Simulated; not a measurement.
# Rb6Sb2, a composed functional: a self-consistent calculation at fixed positions

Program: an electronic-structure code (development build), plane waves with its own PAW datasets. The cell is a crystal's, with a point defect. It was generated, and needn't be a real material.

## Input

Lengths are in Å, energies in eV and positions fractional. Keys for the starting density, mixing and convergence are left out.

```yaml
crystal:
  lattice:
    - [-0.014131, 5.564913, -0.024101]
    - [9.515052, -2.806265, 0.183391]
    - [1.647097, 0.025573, -6.813774]
  atoms:
    - { symbol: Rb, position: [0.413537, 0.825595, 0.846538] }
    - { symbol: Rb, position: [0.564239, 0.157868, 0.174188] }
    - { symbol: Rb, position: [0.705616, 0.392334, 0.615882] }
    - { symbol: Rb, position: [0.323423, 0.614779, 0.375518] }
    - { symbol: Rb, position: [0.929638, 0.856279, 0.381935] }
    - { symbol: Rb, position: [0.098553, 0.136207, 0.59491] }
    - { symbol: Sb, position: [0.807171, 0.60246, 0.243274] }
    - { symbol: Sb, position: [0.149052, 0.384425, 0.781777] }
kpoints:
  mp_grid: { grid: [4, 2, 3], shift: [0.5, 0.5, 0.0] }
magnetization:
  spin_polarized: false
scf:
  occupations: { method: fermi_dirac, width: 0.0195 }
  lower_state_search: "off"
hamiltonian:
  pseudopotentials: { kind: paw }
  xc: { exchange: { b88: 0.61, pbe: 0.39 }, correlation: lyp }
basis:
  ecutwfc: 420
```

## Result

- Free energy: -32629.5517 eV per cell, -4078.6940 eV per atom (its zero depends on the PAW datasets)
- Energy extrapolated to zero smearing: -32629.5459 eV per cell
- Valence electrons: 84
- k-points at the start of the run: 12
- Spin: not polarised

Electrons near each atom are the smooth valence density's integral over a sphere (radii in Å: Rb 1.40, Sb 1.40). The spheres may overlap, only waves up to 11 Å⁻¹ are summed, and the values aren't ionic charges.

| Atom | Electrons |
|---|---|
| Rb 1 | 7.44 |
| Rb 2 | 7.44 |
| Rb 3 | 7.65 |
| Rb 4 | 7.62 |
| Rb 5 | 7.57 |
| Rb 6 | 7.53 |
| Sb 7 | 13.32 |
| Sb 8 | 13.24 |

Long-wave Fourier components of the smooth valence density, as its integral over the cell times exp(-iG·r), in electrons:

| h k l | d, Å | Re | Im |
|---|---|---|---|
| 0 1 0 | 9.282 | -16.2 | 0.02 |
| 0 0 1 | 6.842 | -11.5 | -1.91 |
| 0 1 1 | 6.188 | 21.3 | -0.41 |
| 1 -1 0 | 5.340 | 1.66 | -0.85 |
| 1 0 0 | 5.320 | 6.78 | 0.28 |
| 0 1 -1 | 5.012 | -16.3 | -0.11 |
| 0 2 0 | 4.641 | -1.45 | -0.45 |
| 1 0 1 | 4.351 | 12.1 | 1.65 |
| 1 -1 -1 | 4.325 | 12.2 | 5.66 |
| 0 2 1 | 4.300 | -34.4 | 0.65 |
| 1 -2 0 | 4.152 | -3.23 | -1.90 |
| 1 1 0 | 4.124 | -9.31 | -5.01 |
| 1 -1 1 | 4.103 | -32.1 | 0.09 |
| 1 0 -1 | 4.063 | -28.0 | -4.52 |

This state isn't known to be the ground state.
